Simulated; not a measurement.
# Ni2Se2, r2SCAN: a self-consistent calculation at fixed positions

Program: an electronic-structure code (development build), plane waves with its own PAW datasets. The cell is a known structure type with other elements put in, at an estimated volume. It was generated, and needn't be a real material.

## Input

Lengths are in Å, energies in eV and positions fractional. Keys for the starting density, mixing and convergence are left out.

```yaml
crystal:
  lattice:
    - [5.17562812, 2.58781406, 2.58781406]
    - [2.58781406, 5.17562812, 2.58781406]
    - [2.58781406, 2.58781406, 5.17562812]
  atoms:
    - { symbol: Ni, position: [0.0, 0.0, 0.0], spin: 2.0 }
    - { symbol: Ni, position: [0.5, 0.5, 0.5], spin: 2.0 }
    - { symbol: Se, position: [0.25, 0.25, 0.25] }
    - { symbol: Se, position: [0.75, 0.75, 0.75] }
kpoints:
  mp_grid: { grid: [6, 6, 6], shift: [0.5, 0.5, 0.5] }
magnetization:
  spin_polarized: true
scf:
  occupations: { method: fermi_dirac }
hamiltonian:
  pseudopotentials: { kind: paw }
  xc: r2scan
basis:
  ecutwfc: 500
```

## Result

- Free energy: -22647.9304 eV per cell, -5661.9826 eV per atom (its zero depends on the PAW datasets)
- Energy extrapolated to zero smearing: -22647.9200 eV per cell
- Valence electrons: 68
- k-points at the start of the run: 108 (the crystal's symmetry wasn't imposed)
- Spin: collinear
- Total spin moment of the cell: about 0.0 μB

Electrons near each atom are the smooth valence density's integral over a sphere (radii in Å: Ni 1.38, Se 1.40). The spheres may overlap, only waves up to 11 Å⁻¹ are summed, and the values aren't ionic charges. The spin moments are the program's own, from other spheres that don't overlap.

| Atom | Electrons | Spin moment, μB |
|---|---|---|
| Ni 1 | 17.25 | -1.24 |
| Ni 2 | 17.25 | 1.24 |
| Se 3 | 15.15 | 0.00 |
| Se 4 | 15.15 | 0.00 |

Long-wave Fourier components of the smooth valence density, as the integral over the cell of the density times exp(-iG·r), in electrons:

| h k l | d, Å | Re | Im |
|---|---|---|---|
| 0 1 1 | 2.988 | 5.26 | 0.00 |
| 1 0 1 | 2.988 | 5.26 | 0.00 |
| 1 1 0 | 2.988 | 5.26 | 0.00 |
| 2 2 2 | 2.988 | 5.27 | 0.00 |
| 1 1 2 | 2.588 | 44.6 | 0.00 |
| 1 2 1 | 2.588 | 44.6 | 0.00 |
| 2 1 1 | 2.588 | 44.6 | 0.00 |
| 0 1 -1 | 1.830 | 33.6 | 0.00 |
| 1 0 -1 | 1.830 | 33.6 | 0.00 |
| 1 -1 0 | 1.830 | 33.6 | 0.00 |
| 2 3 3 | 1.830 | 33.6 | 0.00 |
| 3 3 2 | 1.830 | 33.6 | 0.00 |
| 3 2 3 | 1.830 | 33.6 | 0.00 |
| 0 0 2 | 1.560 | 4.78 | 0.00 |

This state isn't known to be the ground state.
